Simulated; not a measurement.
# Cu2YGe2, a composed functional: a self-consistent calculation at fixed positions

Program: an electronic-structure code (development build), plane waves with its own PAW datasets. The cell is a known structure type with other elements put in, at an estimated volume. It was generated, and needn't be a real material.

## Input

Lengths are in Å, energies in eV and positions fractional. Keys for the starting density, mixing and convergence are left out.

```yaml
crystal:
  lattice:
    - [0.0, 4.083596, 0.0]
    - [4.083596, 0.0, 0.0]
    - [2.041798, 2.041798, -5.283326]
  atoms:
    - { symbol: Cu, position: [0.3823, 0.3823, 0.2354] }
    - { symbol: Cu, position: [0.6177, 0.6177, 0.7646] }
    - { symbol: "Y", position: [0.0, 0.0, 0.0] }
    - { symbol: Ge, position: [0.75, 0.25, 0.5] }
    - { symbol: Ge, position: [0.25, 0.75, 0.5] }
kpoints:
  mp_grid: { grid: [3, 3, 2], shift: [0, 0, 0] }
magnetization:
  spin_polarized: false
scf:
  occupations: { method: gaussian, width: 0.011 }
hamiltonian:
  pseudopotentials: { kind: paw }
  xc: { exchange: pbe, correlation: pbe, exx: { coeff: 0.368 } }
basis:
  ecutwfc: 420
```

## Result

The hybrid ran on the mesh above. Its free energy and density were then corrected to a 5×5×4 mesh, by adding the change that a PBE run showed between the two meshes.

- Free energy: -25694.1320 eV per cell, -5138.8264 eV per atom (its zero depends on the PAW datasets)
- Valence electrons: 77
- k-points at the start of the run: 8
- Spin: not polarised

Electrons near each atom are the smooth valence density's integral over a sphere (radii in Å: Cu 1.40, Y 1.40, Ge 1.40). The spheres may overlap, only waves up to 11 Å⁻¹ are summed, and the values aren't ionic charges.

| Atom | Electrons |
|---|---|
| Cu 1 | 18.86 |
| Cu 2 | 18.86 |
| Y 3 | 8.78 |
| Ge 4 | 13.04 |
| Ge 5 | 13.04 |

Long-wave Fourier components of the smooth valence density, as its integral over the cell times exp(-iG·r), in electrons:

| h k l | d, Å | Re | Im |
|---|---|---|---|
| 0 0 1 | 5.283 | -12.8 | 0.00 |
| 0 1 0 | 3.809 | -17.2 | 0.00 |
| 0 1 1 | 3.809 | -17.2 | 0.00 |
| 1 0 0 | 3.809 | -17.2 | 0.00 |
| 1 0 1 | 3.809 | -17.2 | 0.00 |
| 1 1 1 | 2.888 | 14.7 | 0.00 |
| 1 -1 0 | 2.888 | 14.7 | 0.00 |
| 0 1 2 | 2.667 | 21.1 | 0.00 |
| 0 1 -1 | 2.667 | 21.1 | 0.00 |
| 1 0 2 | 2.667 | 21.1 | 0.00 |
| 1 0 -1 | 2.667 | 21.1 | 0.00 |
| 0 0 2 | 2.642 | -4.84 | 0.00 |
| 1 1 0 | 2.534 | 24.0 | 0.00 |
| 1 1 2 | 2.534 | 24.0 | 0.00 |

This state isn't known to be the ground state.
